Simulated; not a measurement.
# Br6Ir2, PBE: a self-consistent calculation at fixed positions

Program: an electronic-structure code (development build), plane waves with its own PAW datasets. The cell is strained, with displaced atoms. It was generated, and needn't be a real material.

## Input

Lengths are in Å, energies in eV and positions fractional. Keys for the starting density, mixing and convergence are left out.

```yaml
crystal:
  lattice:
    - [6.440245, -0.061567, -0.066332]
    - [3.273774, -5.6411, -0.107463]
    - [2.141169, -0.101136, -6.298595]
  atoms:
    - { symbol: Br, position: [0.417542, 0.651639, 0.224214] }
    - { symbol: Br, position: [0.920191, 0.64967, 0.755053] }
    - { symbol: Br, position: [0.543301, 0.36975, 0.803292] }
    - { symbol: Br, position: [0.090215, 0.33275, 0.192262] }
    - { symbol: Ir, position: [0.193811, 0.657993, 0.980679] }
    - { symbol: Ir, position: [0.84555, 0.326012, 0.974987] }
    - { symbol: Br, position: [0.236597, 0.008521, 0.764433] }
    - { symbol: Br, position: [0.787195, 0.974924, 0.218064] }
kpoints:
  mp_grid: { grid: [4, 3, 3], shift: [0.5, 0.0, 0.0] }
magnetization:
  spin_polarized: false
scf:
  occupations: { method: fermi_dirac }
  lower_state_search: "off"
hamiltonian:
  pseudopotentials: { kind: paw }
  xc: pbe
basis:
  ecutwfc: 420
```

## Result

- Free energy: -40570.9094 eV per cell, -5071.3637 eV per atom (its zero depends on the PAW datasets)
- Energy extrapolated to zero smearing: -40570.9067 eV per cell
- Valence electrons: 76
- k-points at the start of the run: 18
- Spin: not polarised

Electrons near each atom are the smooth valence density's integral over a sphere (radii in Å: Br 1.40, Ir 1.40). The spheres may overlap, only waves up to 11 Å⁻¹ are summed, and the values aren't ionic charges.

| Atom | Electrons |
|---|---|
| Br 1 | 6.07 |
| Br 2 | 6.07 |
| Br 3 | 6.51 |
| Br 4 | 6.12 |
| Ir 5 | 16.12 |
| Ir 6 | 15.93 |
| Br 7 | 6.12 |
| Br 8 | 6.06 |

Long-wave Fourier components of the smooth valence density, as the integral over the cell of the density times exp(-iG·r), in electrons:

| h k l | d, Å | Re | Im |
|---|---|---|---|
| 0 0 1 | 6.275 | 36.0 | 4.28 |
| 0 1 0 | 5.608 | -16.3 | -0.05 |
| 1 1 0 | 5.364 | 15.4 | -0.78 |
| 1 0 0 | 5.321 | 13.8 | -3.16 |
| 1 1 1 | 4.877 | 16.4 | 0.24 |
| 1 0 1 | 4.763 | 12.5 | -0.63 |
| 0 1 1 | 4.236 | -12.7 | -4.72 |
| 0 1 -1 | 4.129 | -14.2 | 0.40 |
| 1 0 -1 | 3.595 | 9.30 | -2.65 |
| 1 1 -1 | 3.574 | 11.1 | -1.57 |
| 1 2 0 | 3.198 | -21.9 | 0.52 |
| 2 1 1 | 3.178 | 19.5 | -1.43 |
| 1 -1 0 | 3.171 | -17.5 | 3.76 |
| 1 1 2 | 3.160 | 10.5 | 4.66 |

This state isn't known to be the ground state.
